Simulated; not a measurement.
# Y4F4Se4, r2SCAN: a self-consistent calculation at fixed positions

Program: an electronic-structure code (development build), plane waves with its own PAW datasets. The cell is a known structure type with other elements put in, at an estimated volume. It was generated, and needn't be a real material.

## Input

Lengths are in Å, energies in eV and positions fractional. Keys for the starting density, mixing and convergence are left out.

```yaml
crystal:
  lattice:
    - [4.154964, 0.0, 0.0]
    - [-2.077482, 3.598306, 0.0]
    - [0.0, 0.0, 17.09655]
  atoms:
    - { symbol: "Y", position: [0.3333, 0.6667, 0.25] }
    - { symbol: "Y", position: [0.6666, 0.3333, 0.75] }
    - { symbol: F, position: [0.3333, 0.6667, 0.75] }
    - { symbol: F, position: [0.6666, 0.3333, 0.25] }
    - { symbol: Se, position: [0.3333, 0.6667, 0.08523] }
    - { symbol: Se, position: [0.6666, 0.3333, 0.58523] }
    - { symbol: Se, position: [0.3333, 0.6667, 0.41477] }
    - { symbol: Se, position: [0.6667, 0.3334, 0.91477] }
    - { symbol: F, position: [0.0, 0.0, 0.25] }
    - { symbol: F, position: [0.0, 0.0, 0.75] }
    - { symbol: "Y", position: [0.0, 0.0, 0.0] }
    - { symbol: "Y", position: [0.0, 0.0, 0.5] }
kpoints:
  mp_grid: { grid: [5, 5, 1], shift: [0.0, 0.0, 0.0] }
magnetization:
  spin_polarized: false
scf:
  occupations: { method: methfessel_paxton, width: 0.0137 }
  lower_state_search: "off"
hamiltonian:
  pseudopotentials: { kind: paw }
  xc: r2scan
basis:
  ecutwfc: 500
```

## Result

- Free energy: -40616.7608 eV per cell, -3384.7301 eV per atom (its zero depends on the PAW datasets)
- Energy extrapolated to zero smearing: -40616.7608 eV per cell
- Valence electrons: 136
- k-points at the start of the run: 13
- Spin: not polarised

Electrons near each atom are the smooth valence density's integral over a sphere (radii in Å: Y 1.40, F 0.96, Se 1.40). The spheres may overlap, only waves up to 11 Å⁻¹ are summed, and the values aren't ionic charges.

| Atom | Electrons |
|---|---|
| Y 1 | 8.64 |
| Y 2 | 8.64 |
| F 3 | 6.76 |
| F 4 | 6.76 |
| Se 5 | 15.27 |
| Se 6 | 15.27 |
| Se 7 | 15.27 |
| Se 8 | 15.27 |
| F 9 | 6.76 |
| F 10 | 6.76 |
| Y 11 | 8.83 |
| Y 12 | 8.82 |

Long-wave Fourier components of the smooth valence density, as the integral over the cell of the density times exp(-iG·r), in electrons:

| h k l | d, Å | Re | Im |
|---|---|---|---|
| 0 0 2 | 8.548 | 1.92 | 0.00 |
| 0 0 4 | 4.274 | 25.1 | 0.00 |
| 0 1 0 | 3.598 | -12.2 | 0.00 |
| 1 0 0 | 3.598 | -12.2 | -0.01 |
| 1 -1 0 | 3.598 | -12.2 | -0.01 |
| 0 1 1 | 3.521 | 21.5 | 0.00 |
| 0 1 -1 | 3.521 | -21.5 | 0.01 |
| 1 0 1 | 3.521 | -21.5 | 0.00 |
| 1 0 -1 | 3.521 | 21.5 | 0.01 |
| 1 -1 1 | 3.521 | 21.5 | 0.01 |
| 1 -1 -1 | 3.521 | -21.5 | -0.01 |
| 0 1 2 | 3.317 | 0.27 | 0.00 |
| 0 1 -2 | 3.317 | 0.28 | 0.01 |
| 1 0 2 | 3.317 | 0.28 | 0.01 |

This state isn't known to be the ground state.
